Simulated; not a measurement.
# TaCoO2, ωPBEh: a self-consistent calculation at fixed positions

Program: an electronic-structure code (development build), plane waves with its own PAW datasets. The cell is a known structure type with other elements put in, at an estimated volume. It was generated, and needn't be a real material.

## Input

Lengths are in Å, energies in eV and positions fractional. Keys for the starting density, mixing and convergence are left out.

```yaml
crystal:
  lattice:
    - [3.65164614, 0.0, 0.0]
    - [0.0, 3.65164614, 0.0]
    - [0.0, 0.0, 3.14815863]
  atoms:
    - { symbol: Ta, position: [0.5, 0.5, 0.5] }
    - { symbol: Co, position: [0.0, 0.0, 0.0], spin: 3.0 }
    - { symbol: O, position: [0.5, 0.0, 0.0] }
    - { symbol: O, position: [0.0, 0.5, 0.0] }
kpoints:
  mp_grid: { grid: [5, 5, 6], shift: [0, 0, 0] }
magnetization:
  spin_polarized: true
scf:
  occupations: { method: fermi_dirac }
hamiltonian:
  pseudopotentials: { kind: paw }
  xc: wpbeh
basis:
  ecutwfc: 420
```

## Result

- Free energy: -16180.7807 eV per cell, -4045.1952 eV per atom (its zero depends on the PAW datasets)
- Energy extrapolated to zero smearing: -16180.7719 eV per cell
- Valence electrons: 42
- k-points at the start of the run: 24
- Spin: collinear
- Total spin moment of the cell: about 1.3 μB

Electrons near each atom are the smooth valence density's integral over a sphere (radii in Å: Ta 1.40, Co 1.39, O 0.95). The spheres may overlap, only waves up to 11 Å⁻¹ are summed, and the values aren't ionic charges. The spin moments are the program's own, from other spheres that don't overlap.

| Atom | Electrons | Spin moment, μB |
|---|---|---|
| Ta 1 | 10.91 | 0.56 |
| Co 2 | 18.19 | 0.54 |
| O 3 | 5.82 | -0.01 |
| O 4 | 5.82 | -0.01 |

Long-wave Fourier components of the smooth valence density, as its integral over the cell times exp(-iG·r), in electrons:

| h k l | d, Å | Re | Im |
|---|---|---|---|
| 0 1 0 | 3.652 | 5.92 | 0.00 |
| 1 0 0 | 3.652 | 5.92 | 0.00 |
| 0 0 1 | 3.148 | 15.1 | 0.00 |
| 1 1 0 | 2.582 | 9.11 | 0.00 |
| 1 -1 0 | 2.582 | 9.11 | 0.00 |
| 0 1 1 | 2.384 | 15.6 | 0.00 |
| 0 1 -1 | 2.384 | 15.6 | 0.00 |
| 1 0 1 | 2.384 | 15.6 | 0.00 |
| 1 0 -1 | 2.384 | 15.6 | 0.00 |
| 1 1 1 | 1.996 | 0.11 | 0.00 |
| 1 1 -1 | 1.996 | 0.11 | 0.00 |
| 1 -1 1 | 1.996 | 0.11 | 0.00 |
| 1 -1 -1 | 1.996 | 0.11 | 0.00 |
| 0 2 0 | 1.826 | 17.0 | 0.00 |

This state isn't known to be the ground state. A hybrid can settle in a wrong state on a partly filled d or f shell, so these values are doubtful.
